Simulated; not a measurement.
# CeP, PBE: a self-consistent calculation at fixed positions

Program: an electronic-structure code (development build), plane waves with its own PAW datasets. The cell is a known structure type with other elements put in, at an estimated volume. It was generated, and needn't be a real material.

## Input

Lengths are in Å, energies in eV and positions fractional. Keys for the starting density, mixing and convergence are left out.

```yaml
crystal:
  lattice:
    - [0.0, 2.902027, 2.902027]
    - [2.902027, 0.0, 2.902027]
    - [2.902027, 2.902027, 0.0]
  atoms:
    - { symbol: Ce, position: [0.5, 0.5, 0.5] }
    - { symbol: P, position: [0.0, 0.0, 0.0] }
kpoints:
  mp_grid: { grid: [5, 5, 5], shift: [0.0, 0.0, 0.0] }
magnetization:
  spin_polarized: false
scf:
  occupations: { method: fermi_dirac, width: 0.1394 }
  lower_state_search: "off"
hamiltonian:
  pseudopotentials: { kind: paw }
  xc: pbe
basis:
  ecutwfc: 420
```

## Result

- Free energy: -7334.4589 eV per cell, -3667.2294 eV per atom (its zero depends on the PAW datasets)
- Energy extrapolated to zero smearing: -7334.3051 eV per cell
- Valence electrons: 17
- k-points at the start of the run: 10
- Spin: not polarised

Electrons near each atom are the smooth valence density's integral over a sphere (radii in Å: Ce 1.40, P 1.39). The spheres may overlap, only waves up to 11 Å⁻¹ are summed, and the values aren't ionic charges.

| Atom | Electrons |
|---|---|
| Ce 1 | 9.33 |
| P 2 | 4.62 |

Long-wave Fourier components of the smooth valence density, as its integral over the cell times exp(-iG·r), in electrons:

| h k l | d, Å | Re | Im |
|---|---|---|---|
| 1 1 1 | 3.351 | -3.11 | 0.00 |
| 0 0 1 | 3.351 | -3.11 | 0.00 |
| 0 1 0 | 3.351 | -3.11 | 0.00 |
| 1 0 0 | 3.351 | -3.11 | 0.00 |
| 0 1 1 | 2.902 | 5.97 | 0.00 |
| 1 0 1 | 2.902 | 5.97 | 0.00 |
| 1 1 0 | 2.902 | 5.97 | 0.00 |
| 1 2 1 | 2.052 | 2.05 | 0.00 |
| 2 1 1 | 2.052 | 2.05 | 0.00 |
| 0 1 -1 | 2.052 | 2.05 | 0.00 |
| 1 0 -1 | 2.052 | 2.05 | 0.00 |
| 1 1 2 | 2.052 | 2.05 | 0.00 |
| 1 -1 0 | 2.052 | 2.05 | 0.00 |
| 0 1 2 | 1.750 | -0.70 | 0.00 |

This state isn't known to be the ground state.
